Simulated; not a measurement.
# TmNi2Si2, r2SCAN: a self-consistent calculation at fixed positions

Program: an electronic-structure code (development build), plane waves with its own PAW datasets. The cell is a known structure type with other elements put in, at an estimated volume. It was generated, and needn't be a real material.

## Input

Lengths are in Å, energies in eV and positions fractional. Keys for the starting density, mixing and convergence are left out.

```yaml
crystal:
  lattice:
    - [0.0, 4.082359, 0.0]
    - [4.082359, 0.0, 0.0]
    - [2.04118, 2.04118, -4.759029]
  atoms:
    - { symbol: Tm, position: [0.0, 0.0, 0.0] }
    - { symbol: Ni, position: [0.75, 0.25, 0.5] }
    - { symbol: Ni, position: [0.25, 0.75, 0.5] }
    - { symbol: Si, position: [0.375, 0.375, 0.25] }
    - { symbol: Si, position: [0.625, 0.625, 0.75] }
kpoints:
  mp_grid: { grid: [5, 5, 4], shift: [0.0, 0.0, 0.5] }
magnetization:
  spin_polarized: false
scf:
  occupations: { method: fermi_dirac }
  lower_state_search: standard
hamiltonian:
  pseudopotentials: { kind: paw }
  xc: r2scan
basis:
  ecutwfc: 500
```

## Result

- Free energy: -25894.4112 eV per cell, -5178.8822 eV per atom (its zero depends on the PAW datasets)
- Valence electrons: 67
- Spin: not polarised

Electrons near each atom are the smooth valence density's integral over a sphere (radii in Å: Tm 1.40, Ni 1.38, Si 1.40). The spheres may overlap, only waves up to 11 Å⁻¹ are summed, and the values aren't ionic charges.

| Atom | Electrons |
|---|---|
| Tm 1 | 20.82 |
| Ni 2 | 17.84 |
| Ni 3 | 17.84 |
| Si 4 | 3.60 |
| Si 5 | 3.60 |

Long-wave Fourier components of the smooth valence density, as its integral over the cell times exp(-iG·r), in electrons:

| h k l | d, Å | Re | Im |
|---|---|---|---|
| 0 0 1 | 4.759 | -12.7 | 0.00 |
| 0 1 0 | 3.752 | 15.1 | 0.00 |
| 0 1 1 | 3.752 | 15.1 | 0.00 |
| 1 0 0 | 3.752 | 15.1 | 0.00 |
| 1 0 1 | 3.752 | 15.1 | 0.00 |
| 1 1 1 | 2.887 | -9.52 | 0.00 |
| 1 -1 0 | 2.887 | -9.52 | 0.00 |
| 0 1 2 | 2.505 | 14.8 | 0.00 |
| 0 1 -1 | 2.505 | 14.8 | 0.00 |
| 1 0 2 | 2.505 | 14.8 | 0.00 |
| 1 0 -1 | 2.505 | 14.8 | 0.00 |
| 1 1 0 | 2.468 | 38.3 | 0.00 |
| 1 1 2 | 2.468 | 38.3 | 0.00 |
| 1 -1 1 | 2.468 | 38.3 | 0.00 |

This state isn't known to be the ground state.
